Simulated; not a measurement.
# In8Yb2Pd2, PBE: a self-consistent calculation at fixed positions

Program: an electronic-structure code (development build), plane waves with its own PAW datasets. The cell is a known structure type with other elements put in, then strained and with its atoms displaced. It was generated, and needn't be a real material.

## Input

Lengths are in Å, energies in eV and positions fractional. Keys for the starting density, mixing and convergence are left out.

```yaml
crystal:
  lattice:
    - [4.577359, -0.002768, -0.040912]
    - [2.293905, -8.898799, 0.161135]
    - [0.067702, 0.159174, -7.401285]
  atoms:
    - { symbol: In, position: [0.448564, 0.033246, 0.999008] }
    - { symbol: In, position: [0.515521, 0.000932, 0.532576] }
    - { symbol: In, position: [0.900359, 0.149408, 0.748868] }
    - { symbol: In, position: [0.066245, 0.879943, 0.267001] }
    - { symbol: Yb, position: [0.120836, 0.752254, 0.757622] }
    - { symbol: Yb, position: [0.8915, 0.262225, 0.223138] }
    - { symbol: In, position: [0.334153, 0.361798, 0.937912] }
    - { symbol: In, position: [0.689883, 0.612511, 0.446769] }
    - { symbol: In, position: [0.72674, 0.604642, 0.061519] }
    - { symbol: In, position: [0.311406, 0.386094, 0.535371] }
    - { symbol: Pd, position: [0.785029, 0.459155, 0.741465] }
    - { symbol: Pd, position: [0.279025, 0.524765, 0.281435] }
kpoints:
  mp_grid: { grid: [4, 2, 3], shift: [0.0, 0.5, 0.5] }
magnetization:
  spin_polarized: false
scf:
  occupations: { method: fermi_dirac }
  lower_state_search: "off"
hamiltonian:
  pseudopotentials: { kind: paw }
  xc: pbe
basis:
  ecutwfc: 420
```

## Result

- Free energy: -86321.7808 eV per cell, -7193.4817 eV per atom (its zero depends on the PAW datasets)
- Energy extrapolated to zero smearing: -86321.6180 eV per cell
- Valence electrons: 188
- k-points at the start of the run: 12
- Spin: not polarised

Electrons near each atom are the smooth valence density's integral over a sphere (radii in Å: In 1.40, Yb 1.40, Pd 1.40). The spheres may overlap, only waves up to 11 Å⁻¹ are summed, and the values aren't ionic charges.

| Atom | Electrons |
|---|---|
| In 1 | 11.41 |
| In 2 | 11.39 |
| In 3 | 11.46 |
| In 4 | 11.34 |
| Yb 5 | 21.90 |
| Yb 6 | 21.97 |
| In 7 | 11.53 |
| In 8 | 11.61 |
| In 9 | 11.50 |
| In 10 | 11.72 |
| Pd 11 | 17.40 |
| Pd 12 | 17.55 |

Long-wave Fourier components of the smooth valence density, as its integral over the cell times exp(-iG·r), in electrons:

| h k l | d, Å | Re | Im |
|---|---|---|---|
| 0 1 0 | 8.891 | -30.6 | -7.60 |
| 0 0 1 | 7.396 | -1.28 | 1.88 |
| 0 1 -1 | 5.807 | 13.6 | -11.3 |
| 0 1 1 | 5.572 | -5.44 | -2.71 |
| 0 2 0 | 4.446 | 8.06 | 2.82 |
| 1 1 0 | 4.434 | 14.7 | -2.12 |
| 1 0 0 | 4.431 | 14.0 | -0.34 |
| 0 2 -1 | 3.883 | -7.31 | 0.69 |
| 1 0 1 | 3.848 | 3.23 | 2.22 |
| 1 1 1 | 3.815 | -8.20 | -8.03 |
| 1 1 -1 | 3.791 | 6.25 | -3.32 |
| 1 0 -1 | 3.755 | 4.17 | 0.19 |
| 0 2 1 | 3.742 | -11.9 | -7.87 |
| 0 0 2 | 3.698 | -34.1 | -0.54 |

This state isn't known to be the ground state.
